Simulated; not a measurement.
# O4Rb2Pr2, r2SCAN: a self-consistent calculation at fixed positions

Program: an electronic-structure code (development build), plane waves with its own PAW datasets. The cell is a known structure type with other elements put in, then strained and with its atoms displaced. It was generated, and needn't be a real material.

## Input

Lengths are in Å, energies in eV and positions fractional. Keys for the starting density, mixing and convergence are left out.

```yaml
crystal:
  lattice:
    - [1.78468, 2.926716, -0.017764]
    - [-1.901352, 2.994077, 0.034086]
    - [-0.195114, 0.035461, 14.029645]
  atoms:
    - { symbol: O, position: [0.329279, 0.356287, 0.435121] }
    - { symbol: O, position: [0.681747, 0.680066, 0.933957] }
    - { symbol: O, position: [0.35657, 0.297571, 0.072116] }
    - { symbol: O, position: [0.65521, 0.691967, 0.568438] }
    - { symbol: Rb, position: [0.649529, 0.656652, 0.24768] }
    - { symbol: Rb, position: [0.342123, 0.337993, 0.750403] }
    - { symbol: Pr, position: [0.953015, 0.017576, 0.500642] }
    - { symbol: Pr, position: [0.022979, 0.002251, 0.001955] }
kpoints:
  mp_grid: { grid: [6, 6, 2], shift: [0.5, 0.5, 0.0] }
magnetization:
  spin_polarized: false
scf:
  occupations: { method: cold, width: 0.0127 }
  lower_state_search: standard
hamiltonian:
  pseudopotentials: { kind: paw }
  xc: r2scan
basis:
  ecutwfc: 500
```

## Result

- Free energy: -22735.0628 eV per cell, -2841.8829 eV per atom (its zero depends on the PAW datasets)
- Energy extrapolated to zero smearing: -22735.0627 eV per cell
- Valence electrons: 68
- k-points at the start of the run: 36
- Spin: not polarised

Electrons near each atom are the smooth valence density's integral over a sphere (radii in Å: O 0.95, Rb 1.40, Pr 1.40). The spheres may overlap, only waves up to 11 Å⁻¹ are summed, and the values aren't ionic charges.

| Atom | Electrons |
|---|---|
| O 1 | 5.75 |
| O 2 | 5.73 |
| O 3 | 5.74 |
| O 4 | 5.75 |
| Rb 5 | 7.50 |
| Rb 6 | 7.49 |
| Pr 7 | 10.82 |
| Pr 8 | 10.78 |

Long-wave Fourier components of the smooth valence density, as its integral over the cell times exp(-iG·r), in electrons:

| h k l | d, Å | Re | Im |
|---|---|---|---|
| 0 0 1 | 14.025 | 0.07 | -0.19 |
| 0 0 2 | 7.013 | 22.1 | -1.00 |
| 0 0 3 | 4.675 | -0.81 | -0.28 |
| 0 0 4 | 3.506 | 20.8 | -0.02 |
| 0 1 0 | 3.181 | -0.76 | -0.36 |
| 0 1 1 | 3.120 | 1.37 | 0.20 |
| 0 1 -1 | 3.085 | 0.93 | -0.47 |
| 1 0 0 | 3.075 | -3.26 | 1.08 |
| 1 0 -1 | 3.017 | -0.13 | -2.01 |
| 1 0 1 | 2.991 | 0.47 | -1.16 |
| 1 1 0 | 2.959 | -2.26 | 0.75 |
| 0 1 2 | 2.926 | 9.60 | -1.52 |
| 1 1 1 | 2.898 | -2.16 | -2.93 |
| 1 1 -1 | 2.893 | 0.20 | -1.34 |

This state isn't known to be the ground state.
